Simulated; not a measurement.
# Rh12P8Mg2, PBEsol: a self-consistent calculation at fixed positions

Program: an electronic-structure code (development build), plane waves with its own PAW datasets. The cell is strained, with displaced atoms. It was generated, and needn't be a real material.

## Input

Lengths are in Å, energies in eV and positions fractional. Keys for the starting density, mixing and convergence are left out.

```yaml
crystal:
  lattice:
    - [3.440674, 5.944554, 0.018305]
    - [-3.452439, 5.961928, 3.445101]
    - [0.02065, 0.009242, 6.89484]
  atoms:
    - { symbol: Rh, position: [0.193102, 0.60547, 0.399248] }
    - { symbol: Rh, position: [0.219223, 0.578071, 0.944975] }
    - { symbol: Rh, position: [0.633638, 0.199271, 0.142568] }
    - { symbol: Rh, position: [0.634519, 0.194103, 0.662962] }
    - { symbol: Rh, position: [0.208323, 0.167041, 0.180357] }
    - { symbol: Rh, position: [0.203121, 0.224595, 0.632799] }
    - { symbol: Rh, position: [0.550948, 0.912191, 0.052031] }
    - { symbol: Rh, position: [0.541655, 0.928551, 0.537367] }
    - { symbol: Rh, position: [0.947707, 0.52373, 0.250843] }
    - { symbol: Rh, position: [0.910536, 0.534547, 0.724073] }
    - { symbol: Rh, position: [0.528709, 0.542598, 0.213811] }
    - { symbol: Rh, position: [0.56272, 0.51722, 0.729674] }
    - { symbol: P, position: [0.314062, 0.336713, 0.33136] }
    - { symbol: P, position: [0.309242, 0.349031, 0.823033] }
    - { symbol: Mg, position: [0.007677, 0.976519, 0.994436] }
    - { symbol: Mg, position: [0.002793, 0.015385, 0.485101] }
    - { symbol: P, position: [0.858129, 0.34183, 0.082341] }
    - { symbol: P, position: [0.830182, 0.338847, 0.572704] }
    - { symbol: P, position: [0.342549, 0.819044, 0.343365] }
    - { symbol: P, position: [0.363572, 0.837843, 0.83083] }
    - { symbol: P, position: [0.801638, 0.821482, 0.361467] }
    - { symbol: P, position: [0.824112, 0.786906, 0.851268] }
kpoints:
  mp_grid: { grid: [3, 3, 3], shift: [0.0, 0.5, 0.0] }
magnetization:
  spin_polarized: false
scf:
  occupations: { method: fermi_dirac }
  lower_state_search: "off"
hamiltonian:
  pseudopotentials: { kind: paw }
  xc: pbesol
basis:
  ecutwfc: 420
```

## Result

- Free energy: -85821.4035 eV per cell, -3900.9729 eV per atom (its zero depends on the PAW datasets)
- Energy extrapolated to zero smearing: -85821.2425 eV per cell
- Valence electrons: 264
- k-points at the start of the run: 14
- Spin: not polarised

Electrons near each atom are the smooth valence density's integral over a sphere (radii in Å: Rh 1.40, P 1.39, Mg 1.40). The spheres may overlap, only waves up to 11 Å⁻¹ are summed, and the values aren't ionic charges.

| Atom | Electrons |
|---|---|
| Rh 1 | 17.13 |
| Rh 2 | 16.90 |
| Rh 3 | 16.76 |
| Rh 4 | 16.85 |
| Rh 5 | 17.16 |
| Rh 6 | 17.18 |
| Rh 7 | 16.66 |
| Rh 8 | 16.89 |
| Rh 9 | 17.03 |
| Rh 10 | 16.98 |
| Rh 11 | 16.66 |
| Rh 12 | 16.72 |
| P 13 | 6.26 |
| P 14 | 5.61 |
| Mg 15 | 9.13 |
| Mg 16 | 9.18 |
| P 17 | 5.63 |
| P 18 | 5.81 |
| P 19 | 5.55 |
| P 20 | 5.13 |
| P 21 | 5.46 |
| P 22 | 5.18 |

Long-wave Fourier components of the smooth valence density, as its integral over the cell times exp(-iG·r), in electrons:

| h k l | d, Å | Re | Im |
|---|---|---|---|
| 0 0 1 | 5.984 | -2.25 | -6.80 |
| 0 1 0 | 5.981 | -22.4 | -12.8 |
| 0 1 1 | 5.964 | 3.29 | 1.67 |
| 1 0 0 | 5.962 | -16.6 | -5.58 |
| 1 1 0 | 5.951 | -18.1 | 7.36 |
| 1 1 1 | 4.879 | 9.17 | 3.69 |
| 1 0 -1 | 4.853 | 5.62 | 4.39 |
| 1 0 1 | 3.788 | -15.6 | -2.42 |
| 1 2 1 | 3.773 | -6.46 | 2.78 |
| 1 1 -1 | 3.771 | 7.65 | 4.07 |
| 1 -1 -1 | 3.766 | -4.78 | -1.29 |
| 0 1 -1 | 3.458 | -5.05 | 7.57 |
| 1 -1 0 | 3.452 | -14.1 | 6.34 |
| 0 1 2 | 3.447 | 7.86 | -2.78 |

This state isn't known to be the ground state.
